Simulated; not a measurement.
# Nb2P2, CAM-B3LYP: a self-consistent calculation at fixed positions

Program: an electronic-structure code (development build), plane waves with its own PAW datasets. The cell is a known structure type with other elements put in, then strained and with its atoms displaced. It was generated, and needn't be a real material.

## Input

Lengths are in Å, energies in eV and positions fractional. Keys for the starting density, mixing and convergence are left out.

```yaml
crystal:
  lattice:
    - [9.1e-05, 3.268521, 0.016427]
    - [3.225459, 9.1e-05, -0.010327]
    - [1.630435, 1.606212, -5.637803]
  atoms:
    - { symbol: Nb, position: [0.979177, 0.984538, 0.00207] }
    - { symbol: Nb, position: [0.754777, 0.270288, 0.474304] }
    - { symbol: P, position: [0.489694, 0.47206, 0.997643] }
    - { symbol: P, position: [0.287681, 0.770325, 0.481005] }
kpoints:
  mp_grid: { grid: [4, 5, 2], shift: [0, 0, 0] }
magnetization:
  spin_polarized: false
scf:
  occupations: { method: fermi_dirac }
hamiltonian:
  pseudopotentials: { kind: paw }
  xc: cam_b3lyp
basis:
  ecutwfc: 420
```

## Result

The hybrid ran on the mesh above. Its free energy and density were then corrected to a 6×6×3 mesh, by adding the change that a BLYP run showed between the two meshes.

- Free energy: -10653.2597 eV per cell, -2663.3149 eV per atom (its zero depends on the PAW datasets)
- Valence electrons: 36
- k-points at the start of the run: 22
- Spin: not polarised

Electrons near each atom are the smooth valence density's integral over a sphere (radii in Å: Nb 1.40, P 1.39). The spheres may overlap, only waves up to 11 Å⁻¹ are summed, and the values aren't ionic charges.

| Atom | Electrons |
|---|---|
| Nb 1 | 11.93 |
| Nb 2 | 11.96 |
| P 3 | 5.43 |
| P 4 | 5.47 |

Long-wave Fourier components of the smooth valence density, as its integral over the cell times exp(-iG·r), in electrons:

| h k l | d, Å | Re | Im |
|---|---|---|---|
| 0 0 1 | 5.641 | 0.16 | -2.25 |
| 1 0 0 | 3.148 | 4.86 | 6.10 |
| 1 0 1 | 3.131 | 6.38 | -4.46 |
| 0 1 1 | 3.106 | 4.91 | 5.36 |
| 0 1 0 | 3.096 | 4.48 | -4.76 |
| 0 0 2 | 2.820 | 15.5 | 2.27 |
| 1 0 -1 | 2.479 | 3.57 | -3.45 |
| 0 1 2 | 2.456 | 5.10 | -3.95 |
| 1 0 2 | 2.455 | 2.55 | 4.38 |
| 0 1 -1 | 2.441 | 5.34 | 4.34 |
| 1 1 1 | 2.296 | -0.10 | 1.38 |
| 1 -1 0 | 2.296 | 0.01 | -0.29 |
| 1 -1 -1 | 2.135 | 9.29 | -0.29 |
| 1 1 0 | 2.128 | 9.04 | 0.21 |

This state isn't known to be the ground state.
